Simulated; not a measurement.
# SbRhMnSeLa, r2SCAN +U: a self-consistent calculation at fixed positions

Program: an electronic-structure code (development build), plane waves with its own PAW datasets. The cell is a stack of two films. It was generated, and needn't be a real material.

## Input

Lengths are in Å, energies in eV and positions fractional. Keys for the starting density, mixing and convergence are left out.

```yaml
crystal:
  lattice:
    - [4.30888, 0.044055, 0.022071]
    - [2.192593, 3.749274, -0.005437]
    - [0.041164, -0.035475, 7.991868]
  atoms:
    - { symbol: Sb, position: [0.855147, 0.381401, 0.127095] }
    - { symbol: Rh, position: [0.232718, 0.666573, 0.24063], spin: 1.0 }
    - { symbol: Mn, position: [0.620566, 0.985505, 0.341247], spin: 4.5 }
    - { symbol: Se, position: [0.859244, 0.019513, 0.811177] }
    - { symbol: La, position: [0.236566, 0.357002, 0.602406] }
kpoints:
  mp_grid: { grid: [5, 5, 3], shift: [0.0, 0.0, 0.0] }
magnetization:
  spin_polarized: true
scf:
  occupations: { method: fermi_dirac }
hamiltonian:
  pseudopotentials: { kind: paw }
  xc: r2scan
  hubbard:
    sites: [{ species: Mn, l: d, u_eff: 5.66 }]
    projectors: all-electron-ortho-atomic
basis:
  ecutwfc: 500
```

## Result

- Free energy: -28561.9620 eV per cell, -5712.3924 eV per atom (its zero depends on the PAW datasets)
- Energy extrapolated to zero smearing: -28561.9254 eV per cell
- Valence electrons: 74
- k-points at the start of the run: 38
- Spin: collinear
- Total spin moment of the cell: about 4.7 μB

Electrons near each atom are the smooth valence density's integral over a sphere (radii in Å: Sb 1.40, Rh 1.40, Mn 1.40, Se 1.40, La 1.40). The spheres may overlap, only waves up to 11 Å⁻¹ are summed, and the values aren't ionic charges. The spin moments are the program's own, from other spheres that don't overlap.

| Atom | Electrons | Spin moment, μB |
|---|---|---|
| Sb 1 | 13.18 | -0.04 |
| Rh 2 | 16.51 | 0.09 |
| Mn 3 | 14.22 | 4.30 |
| Se 4 | 15.07 | 0.02 |
| La 5 | 8.24 | 0.02 |

Eigenvalues of the Hubbard occupation matrices (spin up; spin down):

- Mn 3 3d: 0.98 0.98 0.98 0.99 0.99; 0.03 0.04 0.05 0.09 0.09

Long-wave Fourier components of the smooth valence density, as its integral over the cell times exp(-iG·r), in electrons:

| h k l | d, Å | Re | Im |
|---|---|---|---|
| 0 0 1 | 7.991 | 1.15 | -18.0 |
| 0 0 2 | 3.996 | -25.7 | 1.84 |
| 1 1 0 | 3.763 | 6.41 | 15.9 |
| 0 1 0 | 3.727 | 6.46 | -0.82 |
| 1 0 0 | 3.697 | 7.58 | 7.69 |
| 1 1 1 | 3.411 | 8.77 | -6.57 |
| 1 1 -1 | 3.399 | 15.6 | -11.9 |
| 0 1 -1 | 3.389 | -14.4 | -13.0 |
| 1 0 1 | 3.373 | 5.41 | 16.0 |
| 0 1 1 | 3.366 | 5.33 | 8.83 |
| 1 0 -1 | 3.338 | 16.3 | -0.59 |
| 1 1 2 | 2.746 | -27.0 | -13.3 |
| 0 1 -2 | 2.738 | 0.29 | -32.8 |
| 1 1 -2 | 2.733 | 5.05 | -11.9 |

This state isn't known to be the ground state.
